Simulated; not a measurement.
# F6Sr4Mn2, r2SCAN +U: a self-consistent calculation at fixed positions

Program: an electronic-structure code (development build), plane waves with its own PAW datasets. The cell is a known structure type with other elements put in, at an estimated volume. It was generated, and needn't be a real material.

## Input

Lengths are in Å, energies in eV and positions fractional. Keys for the starting density, mixing and convergence are left out.

```yaml
crystal:
  lattice:
    - [0.0, 0.0, 3.64924353]
    - [0.0, -4.07914843, 0.0]
    - [13.24642477, 4.07914741, -3.64924353]
  atoms:
    - { symbol: F, position: [0.0, 0.0, 0.0] }
    - { symbol: F, position: [0.0, 0.0, 0.5] }
    - { symbol: Sr, position: [0.3521, 0.8521, 0.3521] }
    - { symbol: Sr, position: [0.3521, 0.8521, 0.8521] }
    - { symbol: Sr, position: [0.6479, 0.1479, 0.1479] }
    - { symbol: Sr, position: [0.6479, 0.1479, 0.6479] }
    - { symbol: Mn, position: [0.0, 0.5, 0.0], spin: 4.5 }
    - { symbol: Mn, position: [0.0, 0.5, 0.5], spin: 4.5 }
    - { symbol: F, position: [0.1547, 0.6547, 0.1547] }
    - { symbol: F, position: [0.1547, 0.6547, 0.6547] }
    - { symbol: F, position: [0.8453, 0.3453, 0.3453] }
    - { symbol: F, position: [0.8453, 0.3453, 0.8453] }
kpoints:
  mp_grid: { grid: [5, 5, 2], shift: [0.0, 0.0, 0.5] }
magnetization:
  spin_polarized: true
scf:
  occupations: { method: fermi_dirac, width: 0.0566 }
hamiltonian:
  pseudopotentials: { kind: paw }
  xc: r2scan
  hubbard:
    projectors: all-electron-ortho-atomic
    sites: [{ species: Mn, l: d, u_eff: 2.45 }]
basis:
  ecutwfc: 500
```

## Result

- Free energy: -26895.7334 eV per cell, -2241.3111 eV per atom (its zero depends on the PAW datasets)
- Energy extrapolated to zero smearing: -26895.6988 eV per cell
- Valence electrons: 112
- k-points at the start of the run: 25
- Spin: collinear
- Total spin moment of the cell: about 7.9 μB

Electrons near each atom are the smooth valence density's integral over a sphere (radii in Å: F 0.96, Sr 1.40, Mn 1.40). The spheres may overlap, only waves up to 11 Å⁻¹ are summed, and the values aren't ionic charges. The spin moments are the program's own, from other spheres that don't overlap.

| Atom | Electrons | Spin moment, μB |
|---|---|---|
| F 1 | 6.80 | 0.07 |
| F 2 | 6.80 | 0.07 |
| Sr 3 | 8.09 | -0.09 |
| Sr 4 | 8.09 | -0.09 |
| Sr 5 | 8.09 | -0.09 |
| Sr 6 | 8.09 | -0.09 |
| Mn 7 | 14.37 | 4.02 |
| Mn 8 | 14.37 | 4.02 |
| F 9 | 6.75 | 0.01 |
| F 10 | 6.75 | 0.01 |
| F 11 | 6.75 | 0.01 |
| F 12 | 6.75 | 0.01 |

Long-wave Fourier components of the smooth valence density, as its integral over the cell times exp(-iG·r), in electrons:

| h k l | d, Å | Re | Im |
|---|---|---|---|
| 0 0 2 | 6.623 | 21.8 | 0.00 |
| 0 1 0 | 3.898 | -11.2 | 0.00 |
| 0 1 -2 | 3.898 | -11.2 | 0.00 |
| 1 0 0 | 3.518 | 33.7 | 0.00 |
| 1 0 -2 | 3.518 | 33.7 | 0.00 |
| 0 0 4 | 3.312 | -0.39 | 0.00 |
| 0 1 2 | 2.996 | -6.06 | 0.00 |
| 0 1 -4 | 2.996 | -6.06 | 0.00 |
| 1 0 2 | 2.813 | 25.4 | 0.00 |
| 1 0 -4 | 2.813 | 25.4 | 0.00 |
| 1 1 -2 | 2.720 | -45.8 | 0.00 |
| 1 -1 0 | 2.720 | -45.8 | 0.00 |
| 1 1 0 | 2.516 | 2.96 | 0.00 |
| 1 1 -4 | 2.516 | 2.96 | 0.00 |

This state isn't known to be the ground state.
